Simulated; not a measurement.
# SrCl2, a composed functional: a self-consistent calculation at fixed positions

Program: an electronic-structure code (development build), plane waves with its own PAW datasets. The cell matches entry 1010899 of the Crystallography Open Database, at 0.984 times its volume per atom.

## Input

Lengths are in Å, energies in eV and positions fractional. Keys for the starting density, mixing and convergence are left out.

```yaml
crystal:
  lattice:
    - [0.0, 3.48088793, 3.48088793]
    - [3.48088793, 0.0, 3.48088793]
    - [3.48088793, 3.48088793, 0.0]
  atoms:
    - { symbol: Sr, position: [0.0, 0.0, 0.0] }
    - { symbol: Cl, position: [0.25, 0.25, 0.25] }
    - { symbol: Cl, position: [0.75, 0.75, 0.75] }
kpoints:
  mp_grid: { grid: [5, 5, 5], shift: [0.0, 0.0, 0.0] }
magnetization:
  spin_polarized: false
scf:
  occupations: { method: gaussian, width: 0.1737 }
  lower_state_search: "off"
hamiltonian:
  pseudopotentials: { kind: paw }
  xc:
    exchange: { pbe: { weight: 1.0, kappa: 0.477, mu: 0.13 } }
    correlation: pbe
basis:
  ecutwfc: 420
```

## Result

- Free energy: -5608.6507 eV per cell, -1869.5502 eV per atom (its zero depends on the PAW datasets)
- Energy extrapolated to zero smearing: -5608.6507 eV per cell
- Valence electrons: 24
- k-points at the start of the run: 10
- Spin: not polarised

Electrons near each atom are the smooth valence density's integral over a sphere (radii in Å: Sr 1.40, Cl 1.28). The spheres may overlap, only waves up to 11 Å⁻¹ are summed, and the values aren't ionic charges.

| Atom | Electrons |
|---|---|
| Sr 1 | 7.97 |
| Cl 2 | 6.23 |
| Cl 3 | 6.23 |

Long-wave Fourier components of the smooth valence density, as its integral over the cell times exp(-iG·r), in electrons:

| h k l | d, Å | Re | Im |
|---|---|---|---|
| 1 1 1 | 4.019 | 6.11 | 0.00 |
| 0 0 1 | 4.019 | 6.11 | 0.00 |
| 0 1 0 | 4.019 | 6.11 | 0.00 |
| 1 0 0 | 4.019 | 6.11 | 0.00 |
| 0 1 1 | 3.481 | -3.13 | 0.00 |
| 1 0 1 | 3.481 | -3.13 | 0.00 |
| 1 1 0 | 3.481 | -3.13 | 0.00 |
| 1 2 1 | 2.461 | 8.48 | 0.00 |
| 2 1 1 | 2.461 | 8.48 | 0.00 |
| 0 1 -1 | 2.461 | 8.48 | 0.00 |
| 1 0 -1 | 2.461 | 8.48 | 0.00 |
| 1 1 2 | 2.461 | 8.48 | 0.00 |
| 1 -1 0 | 2.461 | 8.48 | 0.00 |
| 0 2 1 | 2.099 | 2.59 | 0.00 |

This state isn't known to be the ground state.
